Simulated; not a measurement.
# O4TlCa, PBE: a self-consistent calculation at fixed positions

Program: an electronic-structure code (development build), plane waves with its own PAW datasets. The system is an isolated atom, molecule or cluster in a periodic box.

## Input

Lengths are in Å, energies in eV and positions fractional. Keys for the starting density, mixing and convergence are left out.

```yaml
crystal:
  lattice:
    - [13.082961, 0.0, 0.0]
    - [0.0, 13.082961, 0.0]
    - [0.0, 0.0, 13.082961]
  atoms:
    - { symbol: O, position: [0.5, 0.5, 0.5] }
    - { symbol: Tl, position: [0.628034658, 0.61440655, 0.558500346] }
    - { symbol: O, position: [0.628034658, 0.533099818, 0.701725332] }
    - { symbol: Ca, position: [0.5, 0.408678451, 0.701725332] }
    - { symbol: O, position: [0.371965342, 0.533099818, 0.701725332] }
    - { symbol: O, position: [0.628034658, 0.319224071, 0.60328337] }
kpoints:
  mp_grid: { grid: [1, 1, 1], shift: [0.0, 0.0, 0.0] }
magnetization:
  spin_polarized: false
scf:
  occupations: { method: cold, width: 0.0996 }
  lower_state_search: "off"
hamiltonian:
  pseudopotentials: { kind: paw }
  xc: pbe
basis:
  ecutwfc: 420
```

## Result

- Free energy: -15516.3511 eV per cell, -2586.0585 eV per atom (its zero depends on the PAW datasets)
- Energy extrapolated to zero smearing: -15516.3239 eV per cell
- Valence electrons: 47
- k-points at the start of the run: 1
- Spin: not polarised

Electrons near each atom are the smooth valence density's integral over a sphere (radii in Å: O 0.95, Tl 1.40, Ca 1.40). The spheres may overlap, only waves up to 11 Å⁻¹ are summed, and the values aren't ionic charges.

| Atom | Electrons |
|---|---|
| O 1 | 5.23 |
| Tl 2 | 11.15 |
| O 3 | 5.40 |
| Ca 4 | 8.40 |
| O 5 | 5.24 |
| O 6 | 5.22 |

Long-wave Fourier components of the smooth valence density, as its integral over the cell times exp(-iG·r), in electrons:

| h k l | d, Å | Re | Im |
|---|---|---|---|
| 0 0 1 | 13.083 | -28.8 | 28.4 |
| 0 1 0 | 13.083 | -37.5 | 0.16 |
| 1 0 0 | 13.083 | -36.3 | 13.2 |
| 0 1 1 | 9.251 | 24.5 | -25.0 |
| 0 1 -1 | 9.251 | 19.5 | 21.0 |
| 1 0 1 | 9.251 | 16.4 | -32.9 |
| 1 0 -1 | 9.251 | 27.8 | 10.3 |
| 1 1 0 | 9.251 | 27.9 | -6.82 |
| 1 -1 0 | 9.251 | 30.9 | -9.49 |
| 1 1 1 | 7.553 | -15.2 | 26.0 |
| 1 1 -1 | 7.553 | -15.9 | -10.1 |
| 1 -1 1 | 7.553 | -12.8 | 23.3 |
| 1 -1 -1 | 7.553 | -25.5 | -10.9 |
| 0 0 2 | 6.542 | -0.89 | -24.3 |

This state isn't known to be the ground state.
